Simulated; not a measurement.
# HgAg2I4, r2SCAN: a self-consistent calculation at fixed positions

Program: an electronic-structure code (development build), plane waves with its own PAW datasets. The cell is a known structure type with other elements put in, at an estimated volume. It was generated, and needn't be a real material.

## Input

Lengths are in Å, energies in eV and positions fractional. Keys for the starting density, mixing and convergence are left out.

```yaml
crystal:
  lattice:
    - [6.114212, 0.0, 0.0]
    - [0.0, 6.114212, 0.0]
    - [0.0, 0.0, 6.169522]
  atoms:
    - { symbol: Hg, position: [0.0, 0.0, 0.0] }
    - { symbol: Ag, position: [0.0, 0.5, 0.5] }
    - { symbol: Ag, position: [0.5, 0.0, 0.5] }
    - { symbol: I, position: [0.255, 0.255, 0.275] }
    - { symbol: I, position: [0.255, 0.745, 0.725] }
    - { symbol: I, position: [0.745, 0.745, 0.275] }
    - { symbol: I, position: [0.745, 0.255, 0.725] }
kpoints:
  mp_grid: { grid: [3, 3, 3], shift: [0.0, 0.0, 0.5] }
magnetization:
  spin_polarized: false
scf:
  occupations: { method: fermi_dirac }
  lower_state_search: "off"
hamiltonian:
  pseudopotentials: { kind: paw }
  xc: r2scan
basis:
  ecutwfc: 500
```

## Result

- Free energy: -59148.3701 eV per cell, -8449.7672 eV per atom (its zero depends on the PAW datasets)
- Energy extrapolated to zero smearing: -59148.3700 eV per cell
- Valence electrons: 126
- k-points at the start of the run: 6
- Spin: not polarised

Electrons near each atom are the smooth valence density's integral over a sphere (radii in Å: Hg 1.40, Ag 1.40, I 1.40). The spheres may overlap, only waves up to 11 Å⁻¹ are summed, and the values aren't ionic charges.

| Atom | Electrons |
|---|---|
| Hg 1 | 18.58 |
| Ag 2 | 18.37 |
| Ag 3 | 18.37 |
| I 4 | 15.24 |
| I 5 | 15.24 |
| I 6 | 15.24 |
| I 7 | 15.24 |

Long-wave Fourier components of the smooth valence density, as the integral over the cell of the density times exp(-iG·r), in electrons:

| h k l | d, Å | Re | Im |
|---|---|---|---|
| 0 0 1 | 6.170 | -25.7 | 0.00 |
| 0 1 0 | 6.114 | 15.7 | 0.00 |
| 1 0 0 | 6.114 | 15.7 | 0.00 |
| 0 1 1 | 4.343 | 15.8 | 0.00 |
| 0 1 -1 | 4.343 | 15.8 | 0.00 |
| 1 0 1 | 4.343 | 15.8 | 0.00 |
| 1 0 -1 | 4.343 | 15.8 | 0.00 |
| 1 1 0 | 4.323 | -15.0 | 0.00 |
| 1 -1 0 | 4.323 | -15.0 | 0.00 |
| 1 1 1 | 3.541 | 42.2 | 45.3 |
| 1 1 -1 | 3.541 | 42.2 | -45.3 |
| 1 -1 1 | 3.541 | 42.2 | -45.3 |
| 1 -1 -1 | 3.541 | 42.2 | 45.3 |
| 0 0 2 | 3.085 | -0.77 | 0.00 |

This state isn't known to be the ground state.
